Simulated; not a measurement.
# Ni6MnO8, r2SCAN: a self-consistent calculation at fixed positions

Program: an electronic-structure code (development build), plane waves with its own PAW datasets. The cell is a slab in vacuum. It was generated, and needn't be a real material.

## Input

Lengths are in Å, energies in eV and positions fractional. Keys for the starting density, mixing and convergence are left out.

```yaml
crystal:
  lattice:
    - [5.57699, 0.0, 0.0]
    - [0.018439, 8.255259, 0.0]
    - [0.0, 0.0, 15.017942]
  atoms:
    - { symbol: Ni, position: [0.657593, 0.625864, 0.13677] }
    - { symbol: Ni, position: [0.122184, 0.629412, 0.137499] }
    - { symbol: Ni, position: [0.659353, 0.131825, 0.135228] }
    - { symbol: Ni, position: [0.146022, 0.129982, 0.141982] }
    - { symbol: Ni, position: [0.378695, 0.386259, 0.044509] }
    - { symbol: Ni, position: [0.377163, 0.883237, 0.038132] }
    - { symbol: Mn, position: [0.887466, 0.9036, 0.041669] }
    - { symbol: O, position: [0.386734, 0.129764, 0.047031] }
    - { symbol: O, position: [0.403153, 0.635738, 0.048918] }
    - { symbol: O, position: [0.114956, 0.876833, 0.12933] }
    - { symbol: O, position: [0.634129, 0.373562, 0.149017] }
    - { symbol: O, position: [0.158032, 0.376622, 0.15221] }
    - { symbol: O, position: [0.660075, 0.887428, 0.139531] }
    - { symbol: O, position: [0.893877, 0.108925, 0.044071] }
    - { symbol: O, position: [0.888991, 0.639647, 0.044861] }
kpoints:
  mp_grid: { grid: [3, 2, 1], shift: [0.0, 0.5, 0.0] }
magnetization:
  spin_polarized: false
scf:
  occupations: { method: gaussian, width: 0.0798 }
  lower_state_search: "off"
hamiltonian:
  pseudopotentials: { kind: paw }
  xc: r2scan
basis:
  ecutwfc: 500
```

## Result

- Free energy: -43504.0393 eV per cell, -2900.2693 eV per atom (its zero depends on the PAW datasets)
- Energy extrapolated to zero smearing: -43504.0002 eV per cell
- Valence electrons: 171
- k-points at the start of the run: 3
- Spin: not polarised

Electrons near each atom are the smooth valence density's integral over a sphere (radii in Å: Ni 1.38, Mn 1.40, O 0.95). The spheres may overlap, only waves up to 11 Å⁻¹ are summed, and the values aren't ionic charges.

| Atom | Electrons |
|---|---|
| Ni 1 | 17.65 |
| Ni 2 | 17.59 |
| Ni 3 | 17.75 |
| Ni 4 | 17.54 |
| Ni 5 | 17.26 |
| Ni 6 | 17.50 |
| Mn 7 | 15.57 |
| O 8 | 5.60 |
| O 9 | 5.60 |
| O 10 | 5.66 |
| O 11 | 5.46 |
| O 12 | 5.47 |
| O 13 | 5.58 |
| O 14 | 5.69 |
| O 15 | 5.54 |

Long-wave Fourier components of the smooth valence density, as its integral over the cell times exp(-iG·r), in electrons:

| h k l | d, Å | Re | Im |
|---|---|---|---|
| 0 0 1 | 15.018 | 132 | -92.3 |
| 0 1 0 | 8.255 | 12.0 | 8.22 |
| 0 0 2 | 7.509 | 44.8 | -126 |
| 0 1 1 | 7.234 | 12.7 | 7.01 |
| 0 1 -1 | 7.234 | 11.5 | 11.1 |
| 1 0 0 | 5.577 | -9.10 | -10.2 |
| 0 1 2 | 5.555 | 14.9 | 5.05 |
| 0 1 -2 | 5.555 | 8.35 | 14.9 |
| 1 0 1 | 5.228 | -11.4 | -10.3 |
| 1 0 -1 | 5.228 | -9.03 | -10.7 |
| 0 0 3 | 5.006 | -28.1 | -90.5 |
| 1 1 0 | 4.626 | 2.13 | 14.7 |
| 1 -1 0 | 4.617 | 15.4 | -1.69 |
| 1 0 2 | 4.477 | -15.4 | -8.37 |

This state isn't known to be the ground state.
